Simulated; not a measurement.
# V3Ce3Pd3, r2SCAN: a self-consistent calculation at fixed positions

Program: an electronic-structure code (development build), plane waves with its own PAW datasets. The cell is a known structure type with other elements put in, at an estimated volume. It was generated, and needn't be a real material.

## Input

Lengths are in Å, energies in eV and positions fractional. Keys for the starting density, mixing and convergence are left out.

```yaml
crystal:
  lattice:
    - [3.58588557, 6.21093604, 0.0]
    - [-3.58588557, 6.21093604, 0.0]
    - [0.0, 0.0, 4.20474116]
  atoms:
    - { symbol: V, position: [0.2288, 0.7712, 0.5], spin: 2.0 }
    - { symbol: V, position: [0.7712, 0.0, 0.5], spin: 2.0 }
    - { symbol: V, position: [0.0, 0.2288, 0.5], spin: 2.0 }
    - { symbol: Ce, position: [0.5792, 0.4208, 0.0], spin: 1.0 }
    - { symbol: Ce, position: [0.4208, 0.0, 0.0], spin: 1.0 }
    - { symbol: Ce, position: [0.0, 0.5792, 0.0], spin: 1.0 }
    - { symbol: Pd, position: [0.33333, 0.33334, 0.5], spin: 1.0 }
    - { symbol: Pd, position: [0.66667, 0.66666, 0.5], spin: 1.0 }
    - { symbol: Pd, position: [0.0, 0.0, 0.0], spin: 1.0 }
kpoints:
  mp_grid: { grid: [3, 3, 4], shift: [0.0, 0.0, 0.0] }
magnetization:
  spin_polarized: true
scf:
  occupations: { method: fermi_dirac, width: 0.0158 }
hamiltonian:
  pseudopotentials: { kind: paw }
  xc: r2scan
basis:
  ecutwfc: 500
```

## Result

- Free energy: -49479.2761 eV per cell, -5497.6973 eV per atom (its zero depends on the PAW datasets)
- Energy extrapolated to zero smearing: -49479.2725 eV per cell
- Valence electrons: 129
- k-points at the start of the run: 19 (the crystal's symmetry wasn't imposed)
- Spin: collinear
- Total spin moment of the cell: about 14.0 μB

Electrons near each atom are the smooth valence density's integral over a sphere (radii in Å: V 1.40, Ce 1.40, Pd 1.40). The spheres may overlap, only waves up to 11 Å⁻¹ are summed, and the values aren't ionic charges. The spin moments are the program's own, from other spheres that don't overlap.

| Atom | Electrons | Spin moment, μB |
|---|---|---|
| V 1 | 12.02 | 2.52 |
| V 2 | 12.02 | 2.52 |
| V 3 | 12.02 | 2.52 |
| Ce 4 | 9.38 | 1.03 |
| Ce 5 | 9.38 | 1.03 |
| Ce 6 | 9.38 | 1.03 |
| Pd 7 | 17.47 | 0.07 |
| Pd 8 | 17.47 | 0.10 |
| Pd 9 | 17.57 | 0.19 |

Long-wave Fourier components of the smooth valence density, as its integral over the cell times exp(-iG·r), in electrons:

| h k l | d, Å | Re | Im |
|---|---|---|---|
| 1 1 0 | 6.211 | 7.55 | 0.00 |
| 0 1 0 | 6.211 | 7.55 | 0.00 |
| 1 0 0 | 6.211 | 7.55 | 0.00 |
| 0 0 1 | 4.205 | -23.6 | 0.00 |
| 1 2 0 | 3.586 | 25.8 | 5.46 |
| 2 1 0 | 3.586 | 25.8 | -5.46 |
| 1 -1 0 | 3.586 | 25.8 | 5.46 |
| 1 1 1 | 3.482 | 10.0 | 0.00 |
| 1 1 -1 | 3.482 | 10.0 | 0.00 |
| 0 1 1 | 3.482 | 10.0 | 0.00 |
| 0 1 -1 | 3.482 | 10.0 | 0.00 |
| 1 0 1 | 3.482 | 10.0 | 0.00 |
| 1 0 -1 | 3.482 | 10.0 | 0.00 |
| 2 2 0 | 3.106 | 2.13 | 0.01 |

This state isn't known to be the ground state. An open f shell has many self-consistent states, and a run often ends in a higher one.
